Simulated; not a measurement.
# Ru2Lu2, r2SCAN: a self-consistent calculation at fixed positions

Program: an electronic-structure code (development build), plane waves with its own PAW datasets. The cell is a slab in vacuum. It was generated, and needn't be a real material.

## Input

Lengths are in Å, energies in eV and positions fractional. Keys for the starting density, mixing and convergence are left out.

```yaml
crystal:
  lattice:
    - [3.346804, 0.0, 0.0]
    - [-0.031615, 3.36283, 0.0]
    - [0.0, 0.0, 22.05395053]
  atoms:
    - { symbol: Ru, position: [0.486027, 0.50809, 0.45966662] }
    - { symbol: Ru, position: [0.495998, 0.518832, 0.61458152] }
    - { symbol: Lu, position: [0.997979, 0.972739, 0.38541848] }
    - { symbol: Lu, position: [0.981201, 0.002282, 0.53601573] }
kpoints:
  mp_grid: { grid: [5, 5, 1], shift: [0.5, 0.0, 0.0] }
magnetization:
  spin_polarized: false
scf:
  occupations: { method: fermi_dirac }
  lower_state_search: "off"
hamiltonian:
  pseudopotentials: { kind: paw }
  xc: r2scan
efield:
  axis: 3
  dipole_correction: true
basis:
  ecutwfc: 500
```

## Result

- Free energy: -41267.1288 eV per cell, -10316.7822 eV per atom (its zero depends on the PAW datasets)
- Energy extrapolated to zero smearing: -41267.0449 eV per cell
- Valence electrons: 82
- k-points at the start of the run: 13
- Spin: not polarised

Electrons near each atom are the smooth valence density's integral over a sphere (radii in Å: Ru 1.40, Lu 1.40). The spheres may overlap, only waves up to 11 Å⁻¹ are summed, and the values aren't ionic charges.

| Atom | Electrons |
|---|---|
| Ru 1 | 15.14 |
| Ru 2 | 14.80 |
| Lu 3 | 22.92 |
| Lu 4 | 23.04 |

Long-wave Fourier components of the smooth valence density, as the integral over the cell of the density times exp(-iG·r), in electrons:

| h k l | d, Å | Re | Im |
|---|---|---|---|
| 0 0 1 | 22.054 | -70.0 | -4.28 |
| 0 0 2 | 11.027 | 40.4 | 5.58 |
| 0 0 3 | 7.351 | -7.78 | -2.67 |
| 0 0 4 | 5.513 | -13.6 | -3.41 |
| 0 0 5 | 4.411 | 17.4 | 10.1 |
| 0 0 6 | 3.676 | -7.41 | -14.6 |
| 0 1 0 | 3.363 | 15.0 | 4.65 |
| 1 0 0 | 3.347 | 15.1 | 1.18 |
| 0 1 1 | 3.324 | -11.6 | -15.3 |
| 0 1 -1 | 3.324 | -14.4 | 8.26 |
| 1 0 1 | 3.309 | -13.5 | -13.1 |
| 1 0 -1 | 3.309 | -12.7 | 10.8 |
| 0 1 2 | 3.217 | 5.90 | 15.5 |
| 0 1 -2 | 3.217 | 10.2 | -13.8 |

This state isn't known to be the ground state.
